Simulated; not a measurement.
# Rb2MoNaF6, r2SCAN: a self-consistent calculation at fixed positions

Program: an electronic-structure code (development build), plane waves with its own PAW datasets. The cell is strained, with displaced atoms. It was generated, and needn't be a real material.

## Input

Lengths are in Å, energies in eV and positions fractional. Keys for the starting density, mixing and convergence are left out.

```yaml
crystal:
  lattice:
    - [-0.027905, 4.413689, 4.598018]
    - [4.249746, -0.046708, 4.616821]
    - [4.232703, 4.415449, -0.029665]
  atoms:
    - { symbol: Rb, position: [0.236066, 0.256664, 0.256435] }
    - { symbol: Rb, position: [0.74202, 0.740814, 0.756319] }
    - { symbol: Mo, position: [0.989812, 0.997548, 0.012009] }
    - { symbol: Na, position: [0.507768, 0.505255, 0.496099] }
    - { symbol: F, position: [0.758815, 0.2335, 0.234633] }
    - { symbol: F, position: [0.238641, 0.769172, 0.224577] }
    - { symbol: F, position: [0.234573, 0.757562, 0.750967] }
    - { symbol: F, position: [0.757974, 0.230674, 0.774748] }
    - { symbol: F, position: [0.23067, 0.250562, 0.764675] }
    - { symbol: F, position: [0.767263, 0.769464, 0.230081] }
kpoints:
  mp_grid: { grid: [4, 4, 4], shift: [0.0, 0.0, 0.0] }
magnetization:
  spin_polarized: false
scf:
  occupations: { method: tetrahedron }
  lower_state_search: "off"
hamiltonian:
  pseudopotentials: { kind: paw }
  xc: r2scan
basis:
  ecutwfc: 500
```

## Result

- Free energy: -17880.0016 eV per cell, -1788.0002 eV per atom (its zero depends on the PAW datasets)
- Valence electrons: 83
- k-points at the start of the run: 36
- Spin: not polarised

Electrons near each atom are the smooth valence density's integral over a sphere (radii in Å: Rb 1.40, Mo 1.40, Na 1.40, F 0.96). The spheres may overlap, only waves up to 11 Å⁻¹ are summed, and the values aren't ionic charges.

| Atom | Electrons |
|---|---|
| Rb 1 | 7.45 |
| Rb 2 | 7.45 |
| Mo 3 | 12.65 |
| Na 4 | 8.36 |
| F 5 | 6.76 |
| F 6 | 6.73 |
| F 7 | 6.72 |
| F 8 | 6.73 |
| F 9 | 6.70 |
| F 10 | 6.73 |

Long-wave Fourier components of the smooth valence density, as its integral over the cell times exp(-iG·r), in electrons:

| h k l | d, Å | Re | Im |
|---|---|---|---|
| 0 1 0 | 5.148 | 5.80 | 0.40 |
| 1 0 0 | 5.121 | 6.62 | 1.04 |
| 0 0 1 | 5.120 | 7.20 | -0.84 |
| 1 1 1 | 5.076 | 6.26 | 0.56 |
| 1 1 0 | 4.622 | 18.5 | 0.74 |
| 1 0 1 | 4.438 | 18.8 | 0.34 |
| 0 1 1 | 4.255 | 18.5 | -1.77 |
| 0 1 -1 | 3.218 | 13.1 | 1.50 |
| 2 1 1 | 3.184 | 12.5 | 2.19 |
| 1 0 -1 | 3.134 | 12.4 | 2.06 |
| 1 2 1 | 3.127 | 12.4 | -0.13 |
| 1 -1 0 | 3.087 | 12.3 | 1.56 |
| 1 1 2 | 3.055 | 12.4 | -2.80 |
| 1 2 0 | 2.763 | 1.32 | 1.82 |

This state isn't known to be the ground state.
